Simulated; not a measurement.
# Cu3VSe4, PBE with spin-orbit coupling: a self-consistent calculation at fixed positions

Program: an electronic-structure code (development build), plane waves with its own PAW datasets. The cell matches entry 8101225 of the Crystallography Open Database, at 1.009 times its volume per atom.

## Input

Lengths are in Å, energies in eV and positions fractional. Keys for the starting density, mixing and convergence are left out.

```yaml
crystal:
  lattice:
    - [5.579972, 0.0, 0.0]
    - [0.0, 5.579972, 0.0]
    - [0.0, 0.0, 5.579972]
  atoms:
    - { symbol: Cu, position: [0.0, 0.5, 0.5], spin: 1, spin_axis: [0.0, 0.0, 1.0] }
    - { symbol: Cu, position: [0.5, 0.0, 0.5], spin: 1, spin_axis: [0.0, 0.0, 1.0] }
    - { symbol: Cu, position: [0.5, 0.5, 0.0], spin: 1, spin_axis: [0.0, 0.0, 1.0] }
    - { symbol: V, position: [0.5, 0.5, 0.5], spin: 2, spin_axis: [0.0, 0.0, 1.0] }
    - { symbol: Se, position: [0.2554, 0.2554, 0.2554] }
    - { symbol: Se, position: [0.2554, 0.7446, 0.7446] }
    - { symbol: Se, position: [0.7446, 0.7446, 0.2554] }
    - { symbol: Se, position: [0.7446, 0.2554, 0.7446] }
kpoints:
  mp_grid: { grid: [3, 3, 3], shift: [0.0, 0.0, 0.0] }
magnetization:
  noncollinear: true
  spin_orbit: true
scf:
  occupations: { method: methfessel_paxton, width: 0.243 }
hamiltonian:
  pseudopotentials: { kind: paw_fr }
  xc: pbe
basis:
  ecutwfc: 420
```

## Result

- Free energy: -44670.0170 eV per cell, -5583.7521 eV per atom (its zero depends on the PAW datasets)
- Energy extrapolated to zero smearing: -44670.0172 eV per cell
- Valence electrons: 134
- k-points at the start of the run: 7
- Spin: spinor wavefunctions, with every site's spin moment under 0.01 μB

Electrons near each atom are the smooth valence density's integral over a sphere (radii in Å: Cu 1.40, V 1.40, Se 1.40). The spheres may overlap, only waves up to 11 Å⁻¹ are summed, and the values aren't ionic charges.

| Atom | Electrons |
|---|---|
| Cu 1 | 18.68 |
| Cu 2 | 18.68 |
| Cu 3 | 18.68 |
| V 4 | 12.44 |
| Se 5 | 15.12 |
| Se 6 | 15.12 |
| Se 7 | 15.12 |
| Se 8 | 15.12 |

Long-wave Fourier components of the smooth valence density, as its integral over the cell times exp(-iG·r), in electrons:

| h k l | d, Å | Re | Im |
|---|---|---|---|
| 0 0 1 | 5.580 | -30.5 | 0.00 |
| 0 1 0 | 5.580 | -30.5 | 0.00 |
| 1 0 0 | 5.580 | -30.5 | 0.00 |
| 0 1 1 | 3.946 | -6.24 | 0.00 |
| 0 1 -1 | 3.946 | -6.24 | 0.00 |
| 1 0 1 | 3.946 | -6.24 | 0.00 |
| 1 0 -1 | 3.946 | -6.24 | 0.00 |
| 1 1 0 | 3.946 | -6.24 | 0.00 |
| 1 -1 0 | 3.946 | -6.24 | 0.00 |
| 1 1 1 | 3.222 | 36.2 | 45.3 |
| 1 1 -1 | 3.222 | 36.2 | -45.3 |
| 1 -1 1 | 3.222 | 36.2 | -45.3 |
| 1 -1 -1 | 3.222 | 36.2 | 45.3 |
| 0 0 2 | 2.790 | 8.70 | 0.00 |

This state isn't known to be the ground state.
